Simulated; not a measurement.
# Rh6Tl2, PBE: a self-consistent calculation at fixed positions

Program: an electronic-structure code (development build), plane waves with its own PAW datasets. The cell is a known structure type with other elements put in, at an estimated volume. It was generated, and needn't be a real material.

## Input

Lengths are in Å, energies in eV and positions fractional. Keys for the starting density, mixing and convergence are left out.

```yaml
crystal:
  lattice:
    - [5.713729, 0.0, 0.0]
    - [0.0, 4.770467, 0.0]
    - [0.0, 0.0, 5.018694]
  atoms:
    - { symbol: Rh, position: [0.25, 0.0, 0.157] }
    - { symbol: Rh, position: [0.75, 0.0, 0.157] }
    - { symbol: Rh, position: [0.75, 0.5, 0.843] }
    - { symbol: Rh, position: [0.25, 0.5, 0.843] }
    - { symbol: Rh, position: [0.0, 0.5, 0.343] }
    - { symbol: Rh, position: [0.5, 0.0, 0.657] }
    - { symbol: Tl, position: [0.0, 0.0, 0.657] }
    - { symbol: Tl, position: [0.5, 0.5, 0.343] }
kpoints:
  mp_grid: { grid: [3, 4, 4], shift: [0.5, 0.5, 0.0] }
magnetization:
  spin_polarized: false
scf:
  occupations: { method: gaussian, width: 0.1305 }
  lower_state_search: "off"
hamiltonian:
  pseudopotentials: { kind: paw }
  xc: pbe
basis:
  ecutwfc: 420
```

## Result

- Free energy: -61303.8254 eV per cell, -7662.9782 eV per atom (its zero depends on the PAW datasets)
- Energy extrapolated to zero smearing: -61303.7729 eV per cell
- Valence electrons: 128
- k-points at the start of the run: 12
- Spin: not polarised

Electrons near each atom are the smooth valence density's integral over a sphere (radii in Å: Rh 1.40, Tl 1.40). The spheres may overlap, only waves up to 11 Å⁻¹ are summed, and the values aren't ionic charges.

| Atom | Electrons |
|---|---|
| Rh 1 | 16.07 |
| Rh 2 | 16.07 |
| Rh 3 | 16.07 |
| Rh 4 | 16.07 |
| Rh 5 | 16.08 |
| Rh 6 | 16.08 |
| Tl 7 | 11.45 |
| Tl 8 | 11.45 |

Long-wave Fourier components of the smooth valence density, as its integral over the cell times exp(-iG·r), in electrons:

| h k l | d, Å | Re | Im |
|---|---|---|---|
| 0 0 1 | 5.019 | 4.59 | 0.00 |
| 1 0 1 | 3.771 | 0.00 | -6.76 |
| 1 0 -1 | 3.771 | 0.00 | 6.76 |
| 1 1 0 | 3.662 | -8.06 | 0.00 |
| 1 -1 0 | 3.662 | -8.06 | 0.00 |
| 0 1 1 | 3.458 | 0.00 | -6.63 |
| 0 1 -1 | 3.458 | 0.00 | 6.63 |
| 1 1 1 | 2.958 | 4.18 | 0.00 |
| 1 1 -1 | 2.958 | 4.18 | 0.00 |
| 1 -1 1 | 2.958 | 4.18 | 0.00 |
| 1 -1 -1 | 2.958 | 4.18 | 0.00 |
| 2 0 0 | 2.857 | -7.40 | 0.00 |
| 0 0 2 | 2.509 | -25.4 | 0.00 |
| 2 0 1 | 2.483 | -35.4 | 0.00 |

This state isn't known to be the ground state.
